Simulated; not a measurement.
# S, r2SCAN: a self-consistent calculation at fixed positions

Program: an electronic-structure code (development build), plane waves with its own PAW datasets. The system is an isolated atom, molecule or cluster in a periodic box.

## Input

Lengths are in Å, energies in eV and positions fractional. Keys for the starting density, mixing and convergence are left out.

```yaml
crystal:
  lattice:
    - [8.528437, 0.0, 0.0]
    - [0.0, 10.31731, 0.0]
    - [0.0, 0.0, 10.827316]
  atoms:
    - { symbol: S, position: [0.76652, 0.245385, 0.821768] }
kpoints:
  mp_grid: { grid: [1, 1, 1], shift: [0.0, 0.0, 0.0] }
magnetization:
  spin_polarized: false
scf:
  occupations: { method: fermi_dirac, width: 0.0122 }
  lower_state_search: "off"
hamiltonian:
  pseudopotentials: { kind: paw }
  xc: r2scan
basis:
  ecutwfc: 500
```

## Result

- Free energy: -901.3715 eV per cell, -901.3715 eV per atom (its zero depends on the PAW datasets)
- Energy extrapolated to zero smearing: -901.3482 eV per cell
- Valence electrons: 6
- k-points at the start of the run: 1
- Spin: not polarised

Electrons near each atom are the smooth valence density's integral over a sphere (radii in Å: S 1.32). The spheres may overlap, only waves up to 11 Å⁻¹ are summed, and the values aren't ionic charges.

| Atom | Electrons |
|---|---|
| S 1 | 4.69 |

Long-wave Fourier components of the smooth valence density, as its integral over the cell times exp(-iG·r), in electrons:

| h k l | d, Å | Re | Im |
|---|---|---|---|
| 0 0 1 | 10.827 | 2.44 | 5.03 |
| 0 1 0 | 10.317 | 0.16 | -5.55 |
| 1 0 0 | 8.528 | 0.56 | 5.33 |
| 0 1 1 | 7.469 | 4.72 | -2.12 |
| 0 1 -1 | 7.469 | -4.59 | -2.39 |
| 1 0 1 | 6.700 | -4.24 | 2.63 |
| 1 0 -1 | 6.700 | 4.70 | 1.70 |
| 1 1 0 | 6.573 | 4.94 | -0.37 |
| 1 -1 0 | 6.573 | -4.92 | 0.66 |
| 1 1 1 | 5.619 | 2.32 | 4.00 |
| 1 1 -1 | 5.619 | 1.70 | -4.30 |
| 1 -1 1 | 5.619 | -2.55 | -3.86 |
| 1 -1 -1 | 5.619 | -1.45 | 4.40 |
| 0 0 2 | 5.414 | -2.81 | 3.56 |

This state isn't known to be the ground state.
